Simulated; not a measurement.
# GeCs3, PBE: a self-consistent calculation at fixed positions

Program: an electronic-structure code (development build), plane waves with its own PAW datasets. The cell is a known structure type with other elements put in, at an estimated volume. It was generated, and needn't be a real material.

## Input

Lengths are in Å, energies in eV and positions fractional. Keys for the starting density, mixing and convergence are left out.

```yaml
crystal:
  lattice:
    - [5.480218, 0.0, 0.0]
    - [0.0, 5.480218, 0.0]
    - [0.0, 0.0, 5.480218]
  atoms:
    - { symbol: Ge, position: [0.0, 0.0, 0.0] }
    - { symbol: Cs, position: [0.0, 0.5, 0.5] }
    - { symbol: Cs, position: [0.5, 0.0, 0.5] }
    - { symbol: Cs, position: [0.5, 0.5, 0.0] }
kpoints:
  mp_grid: { grid: [4, 4, 4], shift: [0.0, 0.0, 0.0] }
magnetization:
  spin_polarized: false
scf:
  occupations: { method: fermi_dirac, width: 0.0619 }
  lower_state_search: "off"
hamiltonian:
  pseudopotentials: { kind: paw }
  xc: pbe
basis:
  ecutwfc: 420
```

## Result

- Free energy: -21305.8408 eV per cell, -5326.4602 eV per atom (its zero depends on the PAW datasets)
- Energy extrapolated to zero smearing: -21305.8009 eV per cell
- Valence electrons: 41
- k-points at the start of the run: 10
- Spin: not polarised

Electrons near each atom are the smooth valence density's integral over a sphere (radii in Å: Ge 1.40, Cs 1.40). The spheres may overlap, only waves up to 11 Å⁻¹ are summed, and the values aren't ionic charges.

| Atom | Electrons |
|---|---|
| Ge 1 | 12.64 |
| Cs 2 | 6.71 |
| Cs 3 | 6.71 |
| Cs 4 | 6.71 |

Long-wave Fourier components of the smooth valence density, as its integral over the cell times exp(-iG·r), in electrons:

| h k l | d, Å | Re | Im |
|---|---|---|---|
| 0 0 1 | 5.480 | 6.42 | 0.00 |
| 0 1 0 | 5.480 | 6.42 | 0.00 |
| 1 0 0 | 5.480 | 6.42 | 0.00 |
| 0 1 1 | 3.875 | 6.54 | 0.00 |
| 0 1 -1 | 3.875 | 6.54 | 0.00 |
| 1 0 1 | 3.875 | 6.54 | 0.00 |
| 1 0 -1 | 3.875 | 6.54 | 0.00 |
| 1 1 0 | 3.875 | 6.54 | 0.00 |
| 1 -1 0 | 3.875 | 6.54 | 0.00 |
| 1 1 1 | 3.164 | 19.7 | 0.00 |
| 1 1 -1 | 3.164 | 19.7 | 0.00 |
| 1 -1 1 | 3.164 | 19.7 | 0.00 |
| 1 -1 -1 | 3.164 | 19.7 | 0.00 |
| 0 0 2 | 2.740 | 16.3 | 0.00 |

This state isn't known to be the ground state.
